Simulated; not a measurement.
# Ce2MnN3, PBE with spin-orbit coupling: a self-consistent calculation at fixed positions

Program: an electronic-structure code (development build), plane waves with its own PAW datasets. The cell matches entry 1005058 of the Crystallography Open Database, at 1.005 times its volume per atom.

## Input

Lengths are in Å, energies in eV and positions fractional. Keys for the starting density, mixing and convergence are left out.

```yaml
crystal:
  lattice:
    - [0.0, 3.450241, 0.0]
    - [3.75619, 0.0, 0.0]
    - [1.878095, 1.72512, -6.240434]
  atoms:
    - { symbol: Ce, position: [0.35332, 0.35332, 0.29336], spin: 1, spin_axis: [0.27859, 0.2559, -0.92569] }
    - { symbol: Ce, position: [0.64668, 0.64668, 0.70664], spin: 1, spin_axis: [0.27859, 0.2559, -0.92569] }
    - { symbol: Mn, position: [0.0, 0.0, 0.0], spin: 4.5, spin_axis: [0.27859, 0.2559, -0.92569] }
    - { symbol: "N", position: [0.0, 0.5, 0.0] }
    - { symbol: "N", position: [0.1638, 0.1638, 0.6724] }
    - { symbol: "N", position: [0.8362, 0.8362, 0.3276] }
kpoints:
  mp_grid: { grid: [5, 5, 3], shift: [0.0, 0.5, 0.0] }
magnetization:
  noncollinear: true
  spin_orbit: true
scf:
  occupations: { method: fermi_dirac, width: 0.106 }
hamiltonian:
  pseudopotentials: { kind: paw_fr }
  xc: pbe
basis:
  ecutwfc: 420
```

## Result

- Free energy: -18221.5115 eV per cell, -3036.9186 eV per atom (its zero depends on the PAW datasets)
- Energy extrapolated to zero smearing: -18221.3902 eV per cell
- Valence electrons: 54
- k-points at the start of the run: 38
- Spin: spinor wavefunctions
- Total spin moment of the cell: about (2.0, 0.0, -0.2) μB

Electrons near each atom are the smooth valence density's integral over a sphere (radii in Å: Ce 1.40, Mn 1.40, N 1.02). The spheres may overlap, only waves up to 11 Å⁻¹ are summed, and the values aren't ionic charges. The spin moments are the program's own, under a smooth weight round each atom that overlaps its neighbours', so an atom can show some of a neighbour's spin and they needn't add up to the total.

| Atom | Electrons | Spin moment (x, y, z), μB |
|---|---|---|
| Ce 1 | 9.47 | -0.09, 0.00, 0.01 |
| Ce 2 | 9.47 | -0.09, 0.00, 0.01 |
| Mn 3 | 15.36 | 1.99, 0.04, -0.18 |
| N 4 | 5.01 | 0.26, 0.01, -0.02 |
| N 5 | 4.83 | 0.08, 0.00, -0.01 |
| N 6 | 4.83 | 0.08, 0.00, -0.01 |

Long-wave Fourier components of the smooth valence density, as its integral over the cell times exp(-iG·r), in electrons:

| h k l | d, Å | Re | Im |
|---|---|---|---|
| 0 0 1 | 6.240 | 8.81 | 0.00 |
| 0 1 0 | 3.597 | 4.36 | 0.00 |
| 0 1 1 | 3.597 | 4.36 | 0.00 |
| 1 0 0 | 3.325 | 11.9 | 0.00 |
| 1 0 1 | 3.325 | 11.9 | 0.00 |
| 0 0 2 | 3.120 | 1.87 | 0.00 |
| 0 1 2 | 2.788 | 7.61 | 0.00 |
| 0 1 -1 | 2.788 | 7.61 | 0.00 |
| 1 0 -1 | 2.656 | 13.1 | 0.00 |
| 1 0 2 | 2.656 | 13.1 | 0.00 |
| 1 1 1 | 2.541 | 18.7 | 0.00 |
| 1 -1 0 | 2.541 | 18.7 | 0.00 |
| 1 1 0 | 2.353 | 1.99 | 0.00 |
| 1 -1 -1 | 2.353 | 1.99 | 0.00 |

This state isn't known to be the ground state. An open f shell has many self-consistent states, and a run often ends in a higher one.
